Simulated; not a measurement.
# CaF6As, r2SCAN: a self-consistent calculation at fixed positions

Program: an electronic-structure code (development build), plane waves with its own PAW datasets. The cell is a known structure type with other elements put in, then strained and with its atoms displaced. It was generated, and needn't be a real material.

## Input

Lengths are in Å, energies in eV and positions fractional. Keys for the starting density, mixing and convergence are left out.

```yaml
crystal:
  lattice:
    - [2.865347, 1.655521, 4.745736]
    - [-2.983107, 1.628438, 4.827425]
    - [-2.947682, -4.961228, 0.04853]
  atoms:
    - { symbol: Ca, position: [0.994193, 0.491785, 0.497723] }
    - { symbol: F, position: [0.452294, 0.736892, 0.244465] }
    - { symbol: F, position: [0.95243, 0.253797, 0.718375] }
    - { symbol: F, position: [0.966579, 0.225593, 0.238312] }
    - { symbol: F, position: [0.539261, 0.288712, 0.762047] }
    - { symbol: F, position: [0.032678, 0.780208, 0.764958] }
    - { symbol: F, position: [0.048944, 0.770199, 0.291364] }
    - { symbol: As, position: [0.993589, 0.004708, 0.996784] }
kpoints:
  mp_grid: { grid: [5, 4, 4], shift: [0.0, 0.5, 0.0] }
magnetization:
  spin_polarized: false
scf:
  occupations: { method: cold, width: 0.0581 }
  lower_state_search: "off"
hamiltonian:
  pseudopotentials: { kind: paw }
  xc: r2scan
basis:
  ecutwfc: 500
```

## Result

- Free energy: -11548.8712 eV per cell, -1443.6089 eV per atom (its zero depends on the PAW datasets)
- Energy extrapolated to zero smearing: -11548.8714 eV per cell
- Valence electrons: 67
- k-points at the start of the run: 40
- Spin: not polarised

Electrons near each atom are the smooth valence density's integral over a sphere (radii in Å: Ca 1.40, F 0.96, As 1.40). The spheres may overlap, only waves up to 11 Å⁻¹ are summed, and the values aren't ionic charges.

| Atom | Electrons |
|---|---|
| Ca 1 | 8.65 |
| F 2 | 6.75 |
| F 3 | 6.75 |
| F 4 | 6.73 |
| F 5 | 6.74 |
| F 6 | 6.71 |
| F 7 | 6.72 |
| As 8 | 14.73 |

Long-wave Fourier components of the smooth valence density, as its integral over the cell times exp(-iG·r), in electrons:

| h k l | d, Å | Re | Im |
|---|---|---|---|
| 1 1 0 | 4.788 | 19.4 | -1.26 |
| 0 1 0 | 4.767 | 5.36 | -0.66 |
| 1 0 -1 | 4.730 | 6.71 | 0.21 |
| 0 0 1 | 4.682 | 3.40 | 0.19 |
| 0 1 1 | 4.184 | 30.3 | -1.80 |
| 1 1 -1 | 4.069 | 29.2 | 0.56 |
| 1 0 0 | 4.068 | 30.2 | 0.37 |
| 1 2 0 | 2.951 | 4.85 | 1.27 |
| 1 -1 -1 | 2.923 | 4.28 | -0.31 |
| 1 1 1 | 2.910 | 4.83 | 0.85 |
| 2 1 -1 | 2.893 | 6.01 | 1.46 |
| 1 0 -2 | 2.884 | 4.13 | -0.11 |
| 0 1 -1 | 2.861 | 4.31 | 0.76 |
| 0 2 1 | 2.526 | -0.62 | -0.64 |

This state isn't known to be the ground state.
